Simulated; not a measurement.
# CmAs, a composed functional: a self-consistent calculation at fixed positions

Program: an electronic-structure code (development build), plane waves with its own PAW datasets. The cell is strained, with displaced atoms. It was generated, and needn't be a real material.

## Input

Lengths are in Å, energies in eV and positions fractional. Keys for the starting density, mixing and convergence are left out.

```yaml
crystal:
  lattice:
    - [0.051001, 2.787473, 2.89846]
    - [3.03363, -0.055354, 3.004815]
    - [3.03987, 2.900069, -0.061595]
  atoms:
    - { symbol: Cm, position: [0.52201, 0.490132, 0.533169], spin: 7.0 }
    - { symbol: As, position: [0.023975, 0.030525, 0.995313] }
kpoints:
  mp_grid: { grid: [3, 3, 3], shift: [0, 0, 0] }
magnetization:
  spin_polarized: true
scf:
  occupations: { method: fermi_dirac }
hamiltonian:
  pseudopotentials: { kind: paw }
  xc: { exchange: pbesol, correlation: pbesol, exx: { coeff: 0.388 } }
basis:
  ecutwfc: 420
```

## Result

The hybrid ran on the mesh above. Its free energy and density were then corrected to a 5×5×5 mesh, by adding the change that a PBEsol run showed between the two meshes.

- Free energy: -20906.6816 eV per cell, -10453.3408 eV per atom (its zero depends on the PAW datasets)
- Valence electrons: 33
- k-points at the start of the run: 14
- Spin: collinear
- Total spin moment of the cell: about 7.1 μB

Electrons near each atom are the smooth valence density's integral over a sphere (radii in Å: Cm 1.40, As 1.40). The spheres may overlap, only waves up to 11 Å⁻¹ are summed, and the values aren't ionic charges. The spin moments are the program's own, from other spheres that don't overlap.

| Atom | Electrons | Spin moment, μB |
|---|---|---|
| Cm 1 | 15.28 | 6.79 |
| As 2 | 14.33 | -0.17 |

Long-wave Fourier components of the smooth valence density, as its integral over the cell times exp(-iG·r), in electrons:

| h k l | d, Å | Re | Im |
|---|---|---|---|
| 0 0 1 | 3.481 | 0.46 | 2.61 |
| 0 1 0 | 3.469 | 0.05 | -2.82 |
| 1 1 1 | 3.381 | 0.18 | -0.38 |
| 1 0 0 | 3.304 | 0.31 | -0.18 |
| 0 1 1 | 3.010 | 19.5 | -3.04 |
| 1 1 0 | 2.978 | 18.9 | -4.14 |
| 1 0 1 | 2.868 | 18.3 | -4.23 |
| 1 2 1 | 2.134 | 12.7 | -5.04 |
| 0 1 -1 | 2.128 | 13.3 | -0.03 |
| 1 0 -1 | 2.101 | 13.3 | -0.93 |
| 1 1 2 | 2.098 | 12.4 | -4.90 |
| 1 -1 0 | 2.056 | 12.9 | -0.84 |
| 2 1 1 | 2.009 | 11.4 | -5.43 |
| 1 2 0 | 1.826 | 0.88 | -3.20 |

This state isn't known to be the ground state. An open f shell has many self-consistent states, and a run often ends in a higher one.
